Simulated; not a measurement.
# Ta4C2, B3LYP: a self-consistent calculation at fixed positions

Program: an electronic-structure code (development build), plane waves with its own PAW datasets. The cell is strained, with displaced atoms. It was generated, and needn't be a real material.

## Input

Lengths are in Å, energies in eV and positions fractional. Keys for the starting density, mixing and convergence are left out.

```yaml
crystal:
  lattice:
    - [4.668409, 2.671712, 0.031792]
    - [-1.588623, 2.72798, 0.035424]
    - [3.125624, 0.035339, 4.97791]
  atoms:
    - { symbol: Ta, position: [0.053312, 0.64726, 0.236772] }
    - { symbol: Ta, position: [0.543122, 0.117861, 0.234497] }
    - { symbol: Ta, position: [0.44393, 0.893338, 0.736492] }
    - { symbol: Ta, position: [0.958727, 0.36082, 0.737976] }
    - { symbol: C, position: [0.987218, 0.011373, 0.997965] }
    - { symbol: C, position: [0.499556, 0.49464, 0.001515] }
kpoints:
  mp_grid: { grid: [3, 4, 2], shift: [0, 0, 0] }
magnetization:
  spin_polarized: false
scf:
  occupations: { method: fermi_dirac }
hamiltonian:
  pseudopotentials: { kind: paw }
  xc: b3lyp
basis:
  ecutwfc: 420
```

## Result

The hybrid ran on the mesh above. Its free energy and density were then corrected to a 4×6×4 mesh, by adding the change that a BLYP run showed between the two meshes.

- Free energy: -40285.5082 eV per cell, -6714.2514 eV per atom (its zero depends on the PAW datasets)
- Valence electrons: 60
- k-points at the start of the run: 14
- Spin: not polarised

Electrons near each atom are the smooth valence density's integral over a sphere (radii in Å: Ta 1.40, C 1.06). The spheres may overlap, only waves up to 11 Å⁻¹ are summed, and the values aren't ionic charges.

| Atom | Electrons |
|---|---|
| Ta 1 | 11.40 |
| Ta 2 | 11.50 |
| Ta 3 | 11.30 |
| Ta 4 | 11.37 |
| C 5 | 4.21 |
| C 6 | 4.20 |

Long-wave Fourier components of the smooth valence density, as its integral over the cell times exp(-iG·r), in electrons:

| h k l | d, Å | Re | Im |
|---|---|---|---|
| 0 0 1 | 4.979 | 6.71 | 0.02 |
| 1 0 1 | 4.756 | 0.16 | 0.86 |
| 1 0 0 | 4.709 | 0.07 | -1.19 |
| 0 1 0 | 3.028 | 1.89 | -0.43 |
| 0 1 -1 | 2.989 | -1.79 | -0.30 |
| 1 0 2 | 2.840 | -0.25 | 1.48 |
| 1 0 -1 | 2.810 | -0.23 | -0.13 |
| 1 -1 1 | 2.731 | -6.74 | -0.90 |
| 1 1 0 | 2.713 | -5.90 | 0.35 |
| 2 0 1 | 2.689 | -8.59 | -0.82 |
| 0 0 2 | 2.489 | -15.9 | -3.42 |
| 1 -1 0 | 2.408 | -13.0 | -0.36 |
| 1 1 1 | 2.408 | 20.7 | 1.03 |
| 1 -1 2 | 2.381 | 19.5 | 3.54 |

This state isn't known to be the ground state.
